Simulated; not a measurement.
# SmAl, PBE: a self-consistent calculation at fixed positions

Program: an electronic-structure code (development build), plane waves with its own PAW datasets. The cell is a known structure type with other elements put in, then strained and with its atoms displaced. It was generated, and needn't be a real material.

## Input

Lengths are in Å, energies in eV and positions fractional. Keys for the starting density, mixing and convergence are left out.

```yaml
crystal:
  lattice:
    - [-0.070173, 2.53896, 2.557234]
    - [2.603638, -0.028804, 2.515866]
    - [2.664191, 2.558145, -0.089358]
  atoms:
    - { symbol: Sm, position: [0.000101, 0.988325, 0.011674] }
    - { symbol: Al, position: [0.481404, 0.503306, 0.495974] }
kpoints:
  mp_grid: { grid: [6, 6, 6], shift: [0.5, 0.5, 0.0] }
magnetization:
  spin_polarized: false
scf:
  occupations: { method: fermi_dirac }
  lower_state_search: "off"
hamiltonian:
  pseudopotentials: { kind: paw }
  xc: pbe
basis:
  ecutwfc: 420
```

## Result

- Free energy: -8775.1084 eV per cell, -4387.5542 eV per atom (its zero depends on the PAW datasets)
- Energy extrapolated to zero smearing: -8774.8114 eV per cell
- Valence electrons: 19
- k-points at the start of the run: 108
- Spin: not polarised

Electrons near each atom are the smooth valence density's integral over a sphere (radii in Å: Sm 1.40, Al 1.40). The spheres may overlap, only waves up to 11 Å⁻¹ are summed, and the values aren't ionic charges.

| Atom | Electrons |
|---|---|
| Sm 1 | 14.25 |
| Al 2 | 2.70 |

Long-wave Fourier components of the smooth valence density, as its integral over the cell times exp(-iG·r), in electrons:

| h k l | d, Å | Re | Im |
|---|---|---|---|
| 0 0 1 | 3.070 | 8.24 | -0.68 |
| 1 0 0 | 3.038 | 8.20 | -0.09 |
| 0 1 0 | 2.979 | 8.04 | 0.66 |
| 1 1 1 | 2.934 | 7.97 | -0.08 |
| 0 1 1 | 2.667 | 7.80 | 0.00 |
| 1 1 0 | 2.579 | 7.39 | 0.55 |
| 1 0 1 | 2.563 | 7.32 | -0.48 |
| 1 0 -1 | 1.902 | 4.39 | 0.32 |
| 1 -1 0 | 1.852 | 4.16 | -0.35 |
| 1 1 2 | 1.844 | 4.12 | -0.35 |
| 0 1 -1 | 1.835 | 4.04 | 0.64 |
| 1 2 1 | 1.809 | 3.97 | 0.28 |
| 2 1 1 | 1.801 | 3.94 | -0.06 |
| 0 1 2 | 1.621 | 3.33 | -0.24 |

This state isn't known to be the ground state.
